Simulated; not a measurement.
# Tl2, r2SCAN: a self-consistent calculation at fixed positions

Program: an electronic-structure code (development build), plane waves with its own PAW datasets. The cell is a known structure type with other elements put in, then strained and with its atoms displaced. It was generated, and needn't be a real material.

## Input

Lengths are in Å, energies in eV and positions fractional. Keys for the starting density, mixing and convergence are left out.

```yaml
crystal:
  lattice:
    - [2.302348, 3.931236, 0.017934]
    - [-2.164551, 3.851678, -0.061204]
    - [0.022788, -2.615998, 3.879995]
  atoms:
    - { symbol: Tl, position: [0.2848, 0.232307, 0.64196] }
    - { symbol: Tl, position: [0.783701, 0.767469, 0.226342] }
kpoints:
  mp_grid: { grid: [5, 5, 5], shift: [0.5, 0.0, 0.0] }
magnetization:
  spin_polarized: false
scf:
  occupations: { method: fermi_dirac }
  lower_state_search: "off"
hamiltonian:
  pseudopotentials: { kind: paw }
  xc: r2scan
basis:
  ecutwfc: 500
```

## Result

- Free energy: -22916.8053 eV per cell, -11458.4026 eV per atom (its zero depends on the PAW datasets)
- Energy extrapolated to zero smearing: -22916.7801 eV per cell
- Valence electrons: 26
- k-points at the start of the run: 63
- Spin: not polarised

Electrons near each atom are the smooth valence density's integral over a sphere (radii in Å: Tl 1.40). The spheres may overlap, only waves up to 11 Å⁻¹ are summed, and the values aren't ionic charges.

| Atom | Electrons |
|---|---|
| Tl 1 | 11.26 |
| Tl 2 | 11.26 |

Long-wave Fourier components of the smooth valence density, as its integral over the cell times exp(-iG·r), in electrons:

| h k l | d, Å | Re | Im |
|---|---|---|---|
| 0 0 1 | 3.864 | -4.13 | -1.82 |
| 1 0 0 | 3.753 | -0.06 | 0.01 |
| 1 1 -1 | 3.701 | 2.13 | -1.55 |
| 0 1 0 | 3.583 | 1.80 | 0.00 |
| 0 1 -1 | 3.240 | -13.5 | 5.91 |
| 1 0 -1 | 3.216 | -11.6 | 8.40 |
| 1 1 0 | 3.212 | -14.4 | 3.13 |
| 1 0 1 | 2.361 | 9.60 | 1.93 |
| 1 1 -2 | 2.337 | 4.60 | -7.86 |
| 2 1 -1 | 2.278 | 6.30 | -7.07 |
| 0 1 1 | 2.267 | 8.12 | 3.57 |
| 1 -1 0 | 2.231 | 9.02 | -1.98 |
| 1 2 -1 | 2.208 | 7.40 | -5.36 |
| 0 1 -2 | 2.014 | 2.16 | -2.34 |

This state isn't known to be the ground state.
